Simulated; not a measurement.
# As2Sn2O9Cs2, a composed functional: a self-consistent calculation at fixed positions

Program: an electronic-structure code (development build), plane waves with its own PAW datasets. The cell is a known structure type with other elements put in, at an estimated volume. It was generated, and needn't be a real material.

## Input

Lengths are in Å, energies in eV and positions fractional. Keys for the starting density, mixing and convergence are left out.

```yaml
crystal:
  lattice:
    - [7.456621, 0.0, 0.0]
    - [-0.765795, 8.42286, 0.0]
    - [-1.624194, -1.69019, 4.620934]
  atoms:
    - { symbol: As, position: [0.8555, 0.2769, 0.1248] }
    - { symbol: As, position: [0.1445, 0.7231, 0.8752] }
    - { symbol: Sn, position: [0.7241, 0.4694, 0.6738] }
    - { symbol: Sn, position: [0.2759, 0.5306, 0.3262] }
    - { symbol: O, position: [0.79, 0.2812, 0.436] }
    - { symbol: O, position: [0.21, 0.7188, 0.564] }
    - { symbol: O, position: [0.772, 0.1098, 0.878] }
    - { symbol: O, position: [0.228, 0.8902, 0.122] }
    - { symbol: O, position: [0.762, 0.432, 0.041] }
    - { symbol: O, position: [0.238, 0.568, 0.959] }
    - { symbol: O, position: [0.913, 0.6721, 0.792] }
    - { symbol: O, position: [0.087, 0.3279, 0.208] }
    - { symbol: O, position: [0.5, 0.5, 0.5] }
    - { symbol: Cs, position: [0.7033, 0.8477, 0.2835] }
    - { symbol: Cs, position: [0.2967, 0.1523, 0.7165] }
kpoints:
  mp_grid: { grid: [3, 3, 4], shift: [0.0, 0.0, 0.0] }
magnetization:
  spin_polarized: false
scf:
  occupations: { method: fermi_dirac }
  lower_state_search: "off"
hamiltonian:
  pseudopotentials: { kind: paw }
  xc: { exchange: { pbe: 0.19, slater: 0.81 }, correlation: pbe }
basis:
  ecutwfc: 420
```

## Result

- Free energy: -37165.1740 eV per cell, -2477.6783 eV per atom (its zero depends on the PAW datasets)
- Energy extrapolated to zero smearing: -37165.1359 eV per cell
- Valence electrons: 130
- k-points at the start of the run: 19
- Spin: not polarised

Electrons near each atom are the smooth valence density's integral over a sphere (radii in Å: As 1.40, Sn 1.40, O 0.95, Cs 1.40). The spheres may overlap, only waves up to 11 Å⁻¹ are summed, and the values aren't ionic charges.

| Atom | Electrons |
|---|---|
| As 1 | 17.75 |
| As 2 | 17.75 |
| Sn 3 | 13.63 |
| Sn 4 | 13.63 |
| O 5 | 5.72 |
| O 6 | 5.72 |
| O 7 | 5.92 |
| O 8 | 5.92 |
| O 9 | 5.86 |
| O 10 | 5.86 |
| O 11 | 5.90 |
| O 12 | 5.90 |
| O 13 | 6.04 |
| Cs 14 | 6.65 |
| Cs 15 | 6.65 |

Long-wave Fourier components of the smooth valence density, as its integral over the cell times exp(-iG·r), in electrons:

| h k l | d, Å | Re | Im |
|---|---|---|---|
| 0 1 0 | 7.910 | -35.8 | 0.00 |
| 1 0 0 | 6.934 | 17.9 | 0.00 |
| 1 -1 0 | 5.832 | -31.9 | 0.00 |
| 0 1 -1 | 4.766 | 22.2 | 0.00 |
| 1 1 0 | 4.759 | 31.1 | 0.00 |
| 1 0 -1 | 4.699 | 21.1 | 0.00 |
| 0 0 1 | 4.621 | 10.8 | 0.00 |
| 1 1 -1 | 4.479 | 9.35 | 0.00 |
| 0 2 0 | 3.955 | -7.71 | 0.00 |
| 1 -2 0 | 3.780 | -8.74 | 0.00 |
| 1 -1 -1 | 3.709 | -50.7 | 0.00 |
| 0 2 -1 | 3.697 | -37.2 | 0.00 |
| 1 -1 1 | 3.541 | 12.8 | 0.00 |
| 0 1 1 | 3.501 | -7.15 | 0.00 |

This state isn't known to be the ground state.
